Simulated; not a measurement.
# Er4V4Ce2, r2SCAN +U: a self-consistent calculation at fixed positions

Program: an electronic-structure code (development build), plane waves with its own PAW datasets. The cell is a known structure type with other elements put in, at an estimated volume. It was generated, and needn't be a real material.

## Input

Lengths are in Å, energies in eV and positions fractional. Keys for the starting density, mixing and convergence are left out.

```yaml
crystal:
  lattice:
    - [7.58267762, 0.0, 0.0]
    - [0.0, 7.58267762, 0.0]
    - [0.0, 0.0, 3.55336387]
  atoms:
    - { symbol: Er, position: [0.1692, 0.6692, 0.5], spin: 3.0 }
    - { symbol: Er, position: [0.3308, 0.1692, 0.5], spin: -3.0 }
    - { symbol: Er, position: [0.8308, 0.3308, 0.5], spin: 3.0 }
    - { symbol: Er, position: [0.6692, 0.8308, 0.5], spin: -3.0 }
    - { symbol: V, position: [0.3711, 0.8711, 0.0], spin: 2.0 }
    - { symbol: V, position: [0.1289, 0.3711, 0.0], spin: -2.0 }
    - { symbol: V, position: [0.6289, 0.1289, 0.0], spin: 2.0 }
    - { symbol: V, position: [0.8711, 0.6289, 0.0], spin: -2.0 }
    - { symbol: Ce, position: [0.0, 0.0, 0.0], spin: 1.0 }
    - { symbol: Ce, position: [0.5, 0.5, 0.0], spin: -1.0 }
kpoints:
  mp_grid: { grid: [3, 3, 5], shift: [0.5, 0.5, 0.5] }
magnetization:
  spin_polarized: true
scf:
  occupations: { method: fermi_dirac }
hamiltonian:
  pseudopotentials: { kind: paw }
  xc: r2scan
  hubbard:
    projectors: all-electron-ortho-atomic
    sites:
      - { species: Ce, l: f, u_eff: 5.31 }
      - { species: Er, l: f, u_eff: 4.49 }
      - { species: V, l: d, u_eff: 6.45 }
basis:
  ecutwfc: 500
```

## Result

- Free energy: -73224.5456 eV per cell, -7322.4546 eV per atom (its zero depends on the PAW datasets)
- Energy extrapolated to zero smearing: -73224.4328 eV per cell
- Valence electrons: 164
- k-points at the start of the run: 23 (the crystal's symmetry wasn't imposed)
- Spin: collinear
- Total spin moment of the cell: about 0.0 μB

Electrons near each atom are the smooth valence density's integral over a sphere (radii in Å: Er 1.40, V 1.40, Ce 1.40). The spheres may overlap, only waves up to 11 Å⁻¹ are summed, and the values aren't ionic charges. The spin moments are the program's own, from other spheres that don't overlap.

| Atom | Electrons | Spin moment, μB |
|---|---|---|
| Er 1 | 20.12 | 3.08 |
| Er 2 | 20.12 | 3.08 |
| Er 3 | 20.12 | -3.08 |
| Er 4 | 20.12 | -3.08 |
| V 5 | 12.32 | -3.10 |
| V 6 | 12.32 | -3.10 |
| V 7 | 12.32 | 3.10 |
| V 8 | 12.32 | 3.10 |
| Ce 9 | 9.63 | 1.03 |
| Ce 10 | 9.63 | -1.03 |

Long-wave Fourier components of the smooth valence density, as its integral over the cell times exp(-iG·r), in electrons:

| h k l | d, Å | Re | Im |
|---|---|---|---|
| 1 1 0 | 5.362 | -21.6 | -0.01 |
| 1 -1 0 | 5.362 | -21.6 | -0.01 |
| 0 2 0 | 3.791 | -23.8 | 0.00 |
| 2 0 0 | 3.791 | -23.9 | -0.01 |
| 0 0 1 | 3.553 | -14.1 | 0.00 |
| 1 2 0 | 3.391 | -19.7 | 0.00 |
| 1 -2 0 | 3.391 | 19.7 | 0.00 |
| 2 1 0 | 3.391 | 19.7 | 0.01 |
| 2 -1 0 | 3.391 | -19.7 | -0.01 |
| 1 1 1 | 2.962 | 6.42 | -0.02 |
| 1 1 -1 | 2.962 | 6.43 | -0.02 |
| 1 -1 1 | 2.962 | 6.42 | -0.02 |
| 1 -1 -1 | 2.962 | 6.43 | -0.02 |
| 2 2 0 | 2.681 | 22.1 | -0.01 |

This state isn't known to be the ground state. An open f shell has many self-consistent states, and a run often ends in a higher one.
